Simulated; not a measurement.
# AsBi, a composed functional: a self-consistent calculation at fixed positions

Program: an electronic-structure code (development build), plane waves with its own PAW datasets. The cell is a known structure type with other elements put in, at an estimated volume. It was generated, and needn't be a real material.

## Input

Lengths are in Å, energies in eV and positions fractional. Keys for the starting density, mixing and convergence are left out.

```yaml
crystal:
  lattice:
    - [3.607428, 0.0, 0.0]
    - [0.0, 3.607428, 0.0]
    - [0.0, 0.0, 3.045166]
  atoms:
    - { symbol: As, position: [0.5, 0.5, 0.5] }
    - { symbol: Bi, position: [0.0, 0.0, 0.0] }
kpoints:
  mp_grid: { grid: [5, 5, 6], shift: [0.0, 0.0, 0.5] }
magnetization:
  spin_polarized: false
scf:
  occupations: { method: fermi_dirac }
  lower_state_search: "off"
hamiltonian:
  pseudopotentials: { kind: paw }
  xc: { exchange: { pbe: 0.64, b88: 0.36 }, correlation: pbesol }
basis:
  ecutwfc: 420
```

## Result

- Free energy: -17293.7522 eV per cell, -8646.8761 eV per atom (its zero depends on the PAW datasets)
- Energy extrapolated to zero smearing: -17293.7232 eV per cell
- Valence electrons: 30
- k-points at the start of the run: 18
- Spin: not polarised

Electrons near each atom are the smooth valence density's integral over a sphere (radii in Å: As 1.40, Bi 1.40). The spheres may overlap, only waves up to 11 Å⁻¹ are summed, and the values aren't ionic charges.

| Atom | Electrons |
|---|---|
| As 1 | 14.13 |
| Bi 2 | 12.95 |

Long-wave Fourier components of the smooth valence density, as its integral over the cell times exp(-iG·r), in electrons:

| h k l | d, Å | Re | Im |
|---|---|---|---|
| 0 1 0 | 3.607 | -1.82 | 0.00 |
| 1 0 0 | 3.607 | -1.82 | 0.00 |
| 0 0 1 | 3.045 | -2.20 | 0.00 |
| 1 1 0 | 2.551 | 15.4 | 0.00 |
| 1 -1 0 | 2.551 | 15.4 | 0.00 |
| 0 1 1 | 2.327 | 13.9 | 0.00 |
| 0 1 -1 | 2.327 | 13.9 | 0.00 |
| 1 0 1 | 2.327 | 13.9 | 0.00 |
| 1 0 -1 | 2.327 | 13.9 | 0.00 |
| 1 1 1 | 1.955 | -2.77 | 0.00 |
| 1 1 -1 | 1.955 | -2.77 | 0.00 |
| 1 -1 1 | 1.955 | -2.77 | 0.00 |
| 1 -1 -1 | 1.955 | -2.77 | 0.00 |
| 0 2 0 | 1.804 | 9.85 | 0.00 |

This state isn't known to be the ground state.
